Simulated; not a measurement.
# SeO4Li, r2SCAN: a self-consistent calculation at fixed positions

Program: an electronic-structure code (development build), plane waves with its own PAW datasets. The cell is a crystal's, with a point defect. It was generated, and needn't be a real material.

## Input

Lengths are in Å, energies in eV and positions fractional. Keys for the starting density, mixing and convergence are left out.

```yaml
crystal:
  lattice:
    - [-0.014501, 3.642791, 3.671332]
    - [3.655229, -0.009533, 3.666364]
    - [3.642694, 3.625288, 0.003002]
  atoms:
    - { symbol: Se, position: [0.010346, 0.007278, 0.99623] }
    - { symbol: O, position: [0.877053, 0.878892, 0.908439] }
    - { symbol: O, position: [0.86324, 0.875303, 0.350151] }
    - { symbol: O, position: [0.354935, 0.880821, 0.869209] }
    - { symbol: O, position: [0.871497, 0.391894, 0.861986] }
    - { symbol: Li, position: [0.762928, 0.756638, 0.741299] }
kpoints:
  mp_grid: { grid: [4, 4, 4], shift: [0.0, 0.5, 0.5] }
magnetization:
  spin_polarized: false
scf:
  occupations: { method: gaussian, width: 0.0145 }
  lower_state_search: "off"
hamiltonian:
  pseudopotentials: { kind: paw }
  xc: r2scan
basis:
  ecutwfc: 500
```

## Result

- Free energy: -7948.4515 eV per cell, -1324.7419 eV per atom (its zero depends on the PAW datasets)
- Energy extrapolated to zero smearing: -7948.4511 eV per cell
- Valence electrons: 43
- k-points at the start of the run: 32
- Spin: not polarised

Electrons near each atom are the smooth valence density's integral over a sphere (radii in Å: Se 1.40, O 0.95, Li 1.40). The spheres may overlap, only waves up to 11 Å⁻¹ are summed, and the values aren't ionic charges.

| Atom | Electrons |
|---|---|
| Se 1 | 20.76 |
| O 2 | 6.08 |
| O 3 | 6.02 |
| O 4 | 6.13 |
| O 5 | 5.84 |
| Li 6 | 6.74 |

Long-wave Fourier components of the smooth valence density, as its integral over the cell times exp(-iG·r), in electrons:

| h k l | d, Å | Re | Im |
|---|---|---|---|
| 1 0 0 | 4.234 | 20.1 | 8.71 |
| 0 1 0 | 4.226 | 19.7 | 9.30 |
| 1 1 1 | 4.211 | 21.8 | -8.51 |
| 0 0 1 | 4.207 | 20.5 | 9.00 |
| 1 1 0 | 3.667 | 9.36 | -0.98 |
| 0 1 1 | 3.656 | 11.4 | -0.32 |
| 1 0 1 | 3.639 | 12.1 | -0.38 |
| 1 0 -1 | 2.590 | 11.1 | -0.59 |
| 1 -1 0 | 2.589 | 11.3 | -1.10 |
| 1 2 1 | 2.589 | 11.3 | 1.32 |
| 2 1 1 | 2.586 | 11.2 | -0.44 |
| 0 1 -1 | 2.580 | 11.3 | 1.01 |
| 1 1 2 | 2.570 | 11.8 | 0.60 |
| 2 1 0 | 2.212 | 2.27 | 0.97 |

This state isn't known to be the ground state.
